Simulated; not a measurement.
# TlS2Cr, a composed functional: a self-consistent calculation at fixed positions

Program: an electronic-structure code (development build), plane waves with its own PAW datasets. The cell is strained, with displaced atoms. It was generated, and needn't be a real material.

## Input

Lengths are in Å, energies in eV and positions fractional. Keys for the starting density, mixing and convergence are left out.

```yaml
crystal:
  lattice:
    - [3.467553, -0.009108, 0.015526]
    - [-1.741664, 3.037399, -0.05166]
    - [-1.70434, 0.91082, 7.168092]
  atoms:
    - { symbol: Tl, position: [0.12677, 0.797599, 0.522743] }
    - { symbol: S, position: [0.445619, 0.599498, 0.180565] }
    - { symbol: Cr, position: [0.007062, 0.940224, 0.009924] }
    - { symbol: S, position: [0.635249, 0.409747, 0.832779] }
kpoints:
  mp_grid: { grid: [4, 4, 2], shift: [0, 0, 0] }
magnetization:
  spin_polarized: false
scf:
  occupations: { method: fermi_dirac, width: 0.061 }
hamiltonian:
  pseudopotentials: { kind: paw }
  xc: { exchange: pbesol, correlation: pbesol, exx: { coeff: 0.193 } }
basis:
  ecutwfc: 420
```

## Result

The hybrid ran on the mesh above. Its free energy and density were then corrected to a 6×6×3 mesh, by adding the change that a PBEsol run showed between the two meshes.

- Free energy: -16461.2558 eV per cell, -4115.3139 eV per atom (its zero depends on the PAW datasets)
- Valence electrons: 39
- k-points at the start of the run: 20
- Spin: not polarised

Electrons near each atom are the smooth valence density's integral over a sphere (radii in Å: Tl 1.40, S 1.32, Cr 1.40). The spheres may overlap, only waves up to 11 Å⁻¹ are summed, and the values aren't ionic charges.

| Atom | Electrons |
|---|---|
| Tl 1 | 11.22 |
| S 2 | 5.44 |
| Cr 3 | 13.71 |
| S 4 | 5.47 |

Long-wave Fourier components of the smooth valence density, as its integral over the cell times exp(-iG·r), in electrons:

| h k l | d, Å | Re | Im |
|---|---|---|---|
| 0 0 1 | 7.188 | 6.37 | 0.61 |
| 0 0 2 | 3.594 | 14.2 | -3.25 |
| 0 1 0 | 3.014 | 6.40 | 10.3 |
| 1 -1 -1 | 2.978 | 7.74 | 3.79 |
| 1 0 0 | 2.972 | 9.93 | -4.22 |
| 1 -1 0 | 2.922 | 7.00 | -10.1 |
| 1 0 -1 | 2.898 | 4.44 | 4.13 |
| 0 1 1 | 2.897 | 6.39 | -3.22 |
| 0 1 -1 | 2.676 | 3.17 | -2.30 |
| 1 0 1 | 2.616 | 1.66 | 4.93 |
| 1 -1 -2 | 2.608 | 2.99 | -7.67 |
| 1 -1 1 | 2.498 | 14.0 | -0.29 |
| 1 0 -2 | 2.473 | 15.8 | -2.58 |
| 0 1 2 | 2.447 | 13.7 | 6.16 |

This state isn't known to be the ground state.
